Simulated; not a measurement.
# La4Pb2Zn10, PBE: a self-consistent calculation at fixed positions

Program: an electronic-structure code (development build), plane waves with its own PAW datasets. The cell matches entry 4335666 of the Crystallography Open Database, at 1.033 times its volume per atom.

## Input

Lengths are in Å, energies in eV and positions fractional. Keys for the starting density, mixing and convergence are left out.

```yaml
crystal:
  lattice:
    - [4.604289, 0.0, 0.0]
    - [2.302144, -8.509747, 0.0]
    - [0.0, 0.0, -9.27135]
  atoms:
    - { symbol: La, position: [0.7941, 0.4118, 0.75] }
    - { symbol: La, position: [0.2059, 0.5882, 0.25] }
    - { symbol: La, position: [0.0, 0.0, 0.0] }
    - { symbol: La, position: [0.0, 0.0, 0.5] }
    - { symbol: Pb, position: [0.44414, 0.11172, 0.75] }
    - { symbol: Pb, position: [0.55586, 0.88828, 0.25] }
    - { symbol: Zn, position: [0.18537, 0.62926, 0.89151] }
    - { symbol: Zn, position: [0.81463, 0.37074, 0.39151] }
    - { symbol: Zn, position: [0.81463, 0.37074, 0.10849] }
    - { symbol: Zn, position: [0.18537, 0.62926, 0.60849] }
    - { symbol: Zn, position: [0.34295, 0.3141, 0.98612] }
    - { symbol: Zn, position: [0.65705, 0.6859, 0.48612] }
    - { symbol: Zn, position: [0.65705, 0.6859, 0.01388] }
    - { symbol: Zn, position: [0.34295, 0.3141, 0.51388] }
    - { symbol: Zn, position: [0.60411, 0.79178, 0.75] }
    - { symbol: Zn, position: [0.39589, 0.20822, 0.25] }
kpoints:
  mp_grid: { grid: [4, 2, 2], shift: [0.5, 0.5, 0.5] }
magnetization:
  spin_polarized: false
scf:
  occupations: { method: fermi_dirac }
  lower_state_search: "off"
hamiltonian:
  pseudopotentials: { kind: paw }
  xc: pbe
basis:
  ecutwfc: 420
```

## Result

- Free energy: -82009.9451 eV per cell, -5125.6216 eV per atom (its zero depends on the PAW datasets)
- Energy extrapolated to zero smearing: -82009.7798 eV per cell
- Valence electrons: 192
- k-points at the start of the run: 4
- Spin: not polarised

Electrons near each atom are the smooth valence density's integral over a sphere (radii in Å: La 1.40, Pb 1.40, Zn 1.40). The spheres may overlap, only waves up to 11 Å⁻¹ are summed, and the values aren't ionic charges.

| Atom | Electrons |
|---|---|
| La 1 | 8.20 |
| La 2 | 8.20 |
| La 3 | 8.15 |
| La 4 | 8.15 |
| Pb 5 | 12.23 |
| Pb 6 | 12.23 |
| Zn 7 | 11.26 |
| Zn 8 | 11.26 |
| Zn 9 | 11.26 |
| Zn 10 | 11.26 |
| Zn 11 | 11.30 |
| Zn 12 | 11.30 |
| Zn 13 | 11.30 |
| Zn 14 | 11.30 |
| Zn 15 | 11.21 |
| Zn 16 | 11.21 |

Long-wave Fourier components of the smooth valence density, as its integral over the cell times exp(-iG·r), in electrons:

| h k l | d, Å | Re | Im |
|---|---|---|---|
| 0 1 0 | 8.510 | -21.0 | 0.00 |
| 0 1 1 | 6.269 | -13.2 | 0.00 |
| 0 1 -1 | 6.269 | 13.2 | 0.00 |
| 0 0 2 | 4.636 | 6.94 | 0.00 |
| 1 0 0 | 4.444 | -24.7 | 0.00 |
| 1 1 0 | 4.444 | -24.7 | 0.00 |
| 0 2 0 | 4.255 | -25.0 | 0.00 |
| 0 1 2 | 4.071 | -18.2 | 0.00 |
| 0 1 -2 | 4.071 | -18.2 | 0.00 |
| 1 0 1 | 4.008 | 8.68 | 0.00 |
| 1 0 -1 | 4.008 | -8.68 | 0.00 |
| 1 1 1 | 4.008 | -8.68 | 0.00 |
| 1 1 -1 | 4.008 | 8.68 | 0.00 |
| 0 2 1 | 3.867 | 20.5 | 0.00 |

This state isn't known to be the ground state.
